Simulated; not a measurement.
# AlTi, r2SCAN: a self-consistent calculation at fixed positions

Program: an electronic-structure code (development build), plane waves with its own PAW datasets. The cell is a known structure type with other elements put in, at an estimated volume. It was generated, and needn't be a real material.

## Input

Lengths are in Å, energies in eV and positions fractional. Keys for the starting density, mixing and convergence are left out.

```yaml
crystal:
  lattice:
    - [3.09536, 0.0, 0.0]
    - [0.0, 3.09536, 0.0]
    - [0.0, 0.0, 3.09536]
  atoms:
    - { symbol: Al, position: [0.0, 0.0, 0.0] }
    - { symbol: Ti, position: [0.5, 0.5, 0.5] }
kpoints:
  mp_grid: { grid: [6, 6, 6], shift: [0.0, 0.0, 0.0] }
magnetization:
  spin_polarized: false
scf:
  occupations: { method: fermi_dirac }
  lower_state_search: "off"
hamiltonian:
  pseudopotentials: { kind: paw }
  xc: r2scan
basis:
  ecutwfc: 500
```

## Result

- Free energy: -3045.3723 eV per cell, -1522.6862 eV per atom (its zero depends on the PAW datasets)
- Energy extrapolated to zero smearing: -3045.3461 eV per cell
- Valence electrons: 15
- k-points at the start of the run: 20
- Spin: not polarised

Electrons near each atom are the smooth valence density's integral over a sphere (radii in Å: Al 1.40, Ti 1.40). The spheres may overlap, only waves up to 11 Å⁻¹ are summed, and the values aren't ionic charges.

| Atom | Electrons |
|---|---|
| Al 1 | 2.45 |
| Ti 2 | 11.10 |

Long-wave Fourier components of the smooth valence density, as its integral over the cell times exp(-iG·r), in electrons:

| h k l | d, Å | Re | Im |
|---|---|---|---|
| 0 0 1 | 3.095 | -6.90 | 0.00 |
| 0 1 0 | 3.095 | -6.90 | 0.00 |
| 1 0 0 | 3.095 | -6.90 | 0.00 |
| 0 1 1 | 2.189 | 5.25 | 0.00 |
| 0 1 -1 | 2.189 | 5.25 | 0.00 |
| 1 0 1 | 2.189 | 5.25 | 0.00 |
| 1 0 -1 | 2.189 | 5.25 | 0.00 |
| 1 1 0 | 2.189 | 5.25 | 0.00 |
| 1 -1 0 | 2.189 | 5.25 | 0.00 |
| 1 1 1 | 1.787 | -4.30 | 0.00 |
| 1 1 -1 | 1.787 | -4.30 | 0.00 |
| 1 -1 1 | 1.787 | -4.30 | 0.00 |
| 1 -1 -1 | 1.787 | -4.30 | 0.00 |
| 0 0 2 | 1.548 | 3.25 | 0.00 |

This state isn't known to be the ground state.
